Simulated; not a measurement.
# Cd2Au2S4Cs2, a composed functional: a self-consistent calculation at fixed positions

Program: an electronic-structure code (development build), plane waves with its own PAW datasets. The cell is strained, with displaced atoms. It was generated, and needn't be a real material.

## Input

Lengths are in Å, energies in eV and positions fractional. Keys for the starting density, mixing and convergence are left out.

```yaml
crystal:
  lattice:
    - [6.987651, 0.00693, -0.090369]
    - [3.486428, -7.248089, -0.151752]
    - [0.082868, -0.091546, -6.104349]
  atoms:
    - { symbol: Cd, position: [0.747252, 0.995871, 0.489764] }
    - { symbol: Cd, position: [0.222127, 0.98504, 0.530852] }
    - { symbol: Au, position: [0.469936, 0.990535, 0.01826] }
    - { symbol: Au, position: [0.986318, 0.999555, 0.987416] }
    - { symbol: S, position: [0.635248, 0.776229, 0.732699] }
    - { symbol: S, position: [0.899298, 0.215039, 0.731986] }
    - { symbol: S, position: [0.372023, 0.21833, 0.283657] }
    - { symbol: S, position: [0.108166, 0.79416, 0.275805] }
    - { symbol: Cs, position: [0.233084, 0.52264, 0.779542] }
    - { symbol: Cs, position: [0.759449, 0.472694, 0.237748] }
kpoints:
  mp_grid: { grid: [2, 2, 2], shift: [0, 0, 0] }
magnetization:
  spin_polarized: false
scf:
  occupations: { method: fermi_dirac, width: 0.0489 }
hamiltonian:
  pseudopotentials: { kind: paw }
  xc: { exchange: pbesol, correlation: pbesol, exx: { coeff: 0.194 } }
basis:
  ecutwfc: 420
```

## Result

The hybrid ran on the mesh above. Its free energy and density were then corrected to a 3×3×3 mesh, by adding the change that a PBEsol run showed between the two meshes.

- Free energy: -57257.8267 eV per cell, -5725.7827 eV per atom (its zero depends on the PAW datasets)
- Valence electrons: 120
- k-points at the start of the run: 8
- Spin: not polarised

Electrons near each atom are the smooth valence density's integral over a sphere (radii in Å: Cd 1.40, Au 1.40, S 1.32, Cs 1.40). The spheres may overlap, only waves up to 11 Å⁻¹ are summed, and the values aren't ionic charges.

| Atom | Electrons |
|---|---|
| Cd 1 | 18.57 |
| Cd 2 | 18.61 |
| Au 3 | 17.87 |
| Au 4 | 18.10 |
| S 5 | 5.26 |
| S 6 | 5.48 |
| S 7 | 5.26 |
| S 8 | 5.38 |
| Cs 9 | 6.67 |
| Cs 10 | 6.67 |

Long-wave Fourier components of the smooth valence density, as its integral over the cell times exp(-iG·r), in electrons:

| h k l | d, Å | Re | Im |
|---|---|---|---|
| 0 1 0 | 7.249 | 61.8 | 3.01 |
| 1 0 0 | 6.300 | 5.28 | -1.45 |
| 1 1 0 | 6.287 | 4.73 | -2.35 |
| 0 0 1 | 6.101 | -3.18 | 1.71 |
| 0 1 1 | 4.738 | -6.11 | 0.57 |
| 0 1 -1 | 4.601 | -2.17 | -1.96 |
| 1 1 1 | 4.461 | 0.07 | 0.08 |
| 1 0 1 | 4.407 | 0.52 | 1.79 |
| 1 0 -1 | 4.359 | -4.79 | -6.02 |
| 1 1 -1 | 4.300 | -5.75 | -5.86 |
| 1 -1 0 | 3.979 | 0.84 | -0.82 |
| 1 2 0 | 3.970 | 2.71 | -1.86 |
| 0 2 0 | 3.625 | 51.7 | 5.60 |
| 2 1 0 | 3.493 | 17.7 | 0.46 |

This state isn't known to be the ground state.
